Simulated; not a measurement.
# Os, PBE: a self-consistent calculation at fixed positions

Program: an electronic-structure code (development build), plane waves with its own PAW datasets. The system is an isolated atom, molecule or cluster in a periodic box.

## Input

Lengths are in Å, energies in eV and positions fractional. Keys for the starting density, mixing and convergence are left out.

```yaml
crystal:
  lattice:
    - [9.290028, 0.0, 0.0]
    - [0.0, 9.290028, 0.0]
    - [0.0, 0.0, 9.290028]
  atoms:
    - { symbol: Os, position: [0.5, 0.5, 0.5], spin: 4.0 }
kpoints:
  mp_grid: { grid: [1, 1, 1], shift: [0.0, 0.0, 0.0] }
magnetization:
  spin_polarized: true
scf:
  occupations: { method: fermi_dirac }
hamiltonian:
  pseudopotentials: { kind: paw }
  xc: pbe
basis:
  ecutwfc: 420
```

## Result

- Free energy: -11376.2543 eV per cell, -11376.2543 eV per atom (its zero depends on the PAW datasets)
- Energy extrapolated to zero smearing: -11376.1686 eV per cell
- Valence electrons: 16
- k-points at the start of the run: 1
- Spin: collinear
- Total spin moment of the cell: about 4.0 μB

Electrons near each atom are the smooth valence density's integral over a sphere (radii in Å: Os 1.40). The spheres may overlap, only waves up to 11 Å⁻¹ are summed, and the values aren't ionic charges. The spin moments are the program's own, from other spheres that don't overlap.

| Atom | Electrons | Spin moment, μB |
|---|---|---|
| Os 1 | 14.02 | 4.00 |

Long-wave Fourier components of the smooth valence density, as its integral over the cell times exp(-iG·r), in electrons:

| h k l | d, Å | Re | Im |
|---|---|---|---|
| 0 0 1 | 9.290 | -14.9 | 0.00 |
| 0 1 0 | 9.290 | -14.9 | 0.00 |
| 1 0 0 | 9.290 | -14.9 | 0.00 |
| 0 1 1 | 6.569 | 13.9 | 0.00 |
| 0 1 -1 | 6.569 | 13.9 | 0.00 |
| 1 0 1 | 6.569 | 13.9 | 0.00 |
| 1 0 -1 | 6.569 | 13.9 | 0.00 |
| 1 1 0 | 6.569 | 13.9 | 0.00 |
| 1 -1 0 | 6.569 | 13.9 | 0.00 |
| 1 1 1 | 5.364 | -13.0 | 0.00 |
| 1 1 -1 | 5.364 | -13.0 | 0.00 |
| 1 -1 1 | 5.364 | -13.0 | 0.00 |
| 1 -1 -1 | 5.364 | -13.0 | 0.00 |
| 0 0 2 | 4.645 | 12.3 | 0.00 |

This state isn't known to be the ground state.
